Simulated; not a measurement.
# In8Pt2Yb2, revPBE: a self-consistent calculation at fixed positions

Program: an electronic-structure code (development build), plane waves with its own PAW datasets. The cell matches entry 1536986 of the Crystallography Open Database, at 1.049 times its volume per atom.

## Input

Lengths are in Å, energies in eV and positions fractional. Keys for the starting density, mixing and convergence are left out.

```yaml
crystal:
  lattice:
    - [2.25854187, 8.40919413, 0.0]
    - [2.25854187, -8.40919413, 0.0]
    - [0.0, 0.0, -7.63788557]
  atoms:
    - { symbol: In, position: [0.5, 0.5, 0.0] }
    - { symbol: In, position: [0.5, 0.5, 0.5] }
    - { symbol: Pt, position: [0.77375, 0.22625, 0.75] }
    - { symbol: Pt, position: [0.22625, 0.77375, 0.25] }
    - { symbol: In, position: [0.31762, 0.68238, 0.95174] }
    - { symbol: In, position: [0.68238, 0.31762, 0.45174] }
    - { symbol: In, position: [0.68238, 0.31762, 0.04826] }
    - { symbol: In, position: [0.31762, 0.68238, 0.54826] }
    - { symbol: Yb, position: [0.12919, 0.87081, 0.75] }
    - { symbol: Yb, position: [0.87081, 0.12919, 0.25] }
    - { symbol: In, position: [0.93584, 0.06416, 0.75] }
    - { symbol: In, position: [0.06416, 0.93584, 0.25] }
kpoints:
  mp_grid: { grid: [4, 4, 3], shift: [0.0, 0.0, 0.0] }
magnetization:
  spin_polarized: false
scf:
  occupations: { method: cold, width: 0.0438 }
  lower_state_search: "off"
hamiltonian:
  pseudopotentials: { kind: paw }
  xc: revpbe
basis:
  ecutwfc: 420
```

## Result

- Free energy: -97509.0355 eV per cell, -8125.7530 eV per atom (its zero depends on the PAW datasets)
- Energy extrapolated to zero smearing: -97509.0350 eV per cell
- Valence electrons: 188
- k-points at the start of the run: 14
- Spin: not polarised

Electrons near each atom are the smooth valence density's integral over a sphere (radii in Å: In 1.40, Pt 1.40, Yb 1.40). The spheres may overlap, only waves up to 11 Å⁻¹ are summed, and the values aren't ionic charges.

| Atom | Electrons |
|---|---|
| In 1 | 11.42 |
| In 2 | 11.42 |
| Pt 3 | 17.03 |
| Pt 4 | 17.03 |
| In 5 | 11.52 |
| In 6 | 11.52 |
| In 7 | 11.52 |
| In 8 | 11.52 |
| Yb 9 | 21.97 |
| Yb 10 | 21.97 |
| In 11 | 11.46 |
| In 12 | 11.46 |

Long-wave Fourier components of the smooth valence density, as its integral over the cell times exp(-iG·r), in electrons:

| h k l | d, Å | Re | Im |
|---|---|---|---|
| 1 -1 0 | 8.409 | -25.7 | 0.00 |
| 1 -1 1 | 5.654 | 7.46 | 0.00 |
| 1 -1 -1 | 5.654 | -7.46 | 0.00 |
| 0 1 0 | 4.362 | 13.3 | 0.00 |
| 1 0 0 | 4.362 | 13.3 | 0.00 |
| 2 -2 0 | 4.205 | -1.86 | 0.00 |
| 0 0 2 | 3.819 | -33.6 | 0.00 |
| 0 1 1 | 3.788 | -3.68 | 0.00 |
| 0 1 -1 | 3.788 | 3.68 | 0.00 |
| 1 0 1 | 3.788 | 3.68 | 0.00 |
| 1 0 -1 | 3.788 | -3.68 | 0.00 |
| 2 -2 1 | 3.683 | 3.30 | 0.00 |
| 2 -2 -1 | 3.683 | -3.30 | 0.00 |
| 1 -2 0 | 3.517 | -16.1 | 0.00 |

This state isn't known to be the ground state.
